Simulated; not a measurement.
# H2Er, ωPBEh: a self-consistent calculation at fixed positions

Program: an electronic-structure code (development build), plane waves with its own PAW datasets. The cell is a known structure type with other elements put in, at an estimated volume. It was generated, and needn't be a real material.

## Input

Lengths are in Å, energies in eV and positions fractional. Keys for the starting density, mixing and convergence are left out.

```yaml
crystal:
  lattice:
    - [0.0, 2.682287, 2.682287]
    - [2.682287, 0.0, 2.682287]
    - [2.682287, 2.682287, 0.0]
  atoms:
    - { symbol: H, position: [0.25, 0.25, 0.25], spin: 0.0 }
    - { symbol: H, position: [0.75, 0.75, 0.75], spin: 0.0 }
    - { symbol: Er, position: [0.0, 0.0, 0.0], spin: 3.0 }
kpoints:
  mp_grid: { grid: [4, 4, 4], shift: [0, 0, 0] }
magnetization:
  spin_polarized: true
scf:
  occupations: { method: fermi_dirac }
hamiltonian:
  pseudopotentials: { kind: paw }
  xc: wpbeh
basis:
  ecutwfc: 420
```

## Result

The hybrid ran on the mesh above. Its free energy and density were then corrected to a 6×6×6 mesh, by adding the change that a PBE run showed between the two meshes.

- Free energy: -12113.2191 eV per cell, -4037.7397 eV per atom (its zero depends on the PAW datasets)
- Valence electrons: 24
- Spin: collinear
- Total spin moment of the cell: about 3.2 μB

Electrons near each atom are the smooth valence density's integral over a sphere (radii in Å: H 0.66, Er 1.40). The spheres may overlap, only waves up to 11 Å⁻¹ are summed, and the values aren't ionic charges. The spin moments are the program's own, from other spheres that don't overlap.

| Atom | Electrons | Spin moment, μB |
|---|---|---|
| H 1 | 0.67 | 0.00 |
| H 2 | 0.67 | 0.00 |
| Er 3 | 19.69 | 2.99 |

Long-wave Fourier components of the smooth valence density, as its integral over the cell times exp(-iG·r), in electrons:

| h k l | d, Å | Re | Im |
|---|---|---|---|
| 0 0 1 | 3.097 | 14.5 | 0.00 |
| 0 1 0 | 3.097 | 14.5 | 0.00 |
| 1 0 0 | 3.097 | 14.5 | 0.00 |
| 1 1 1 | 3.097 | 14.6 | 0.00 |
| 0 1 1 | 2.682 | 11.9 | 0.00 |
| 1 0 1 | 2.682 | 11.9 | 0.00 |
| 1 1 0 | 2.682 | 11.9 | 0.00 |
| 1 2 1 | 1.897 | 10.4 | 0.00 |
| 2 1 1 | 1.897 | 10.4 | 0.00 |
| 0 1 -1 | 1.897 | 10.4 | 0.00 |
| 1 0 -1 | 1.897 | 10.4 | 0.00 |
| 1 1 2 | 1.897 | 10.4 | 0.00 |
| 1 -1 0 | 1.897 | 10.4 | 0.00 |
| 1 2 2 | 1.617 | 7.54 | 0.00 |

This state isn't known to be the ground state. A hybrid can settle in a wrong state on a partly filled d or f shell, so these values are doubtful.
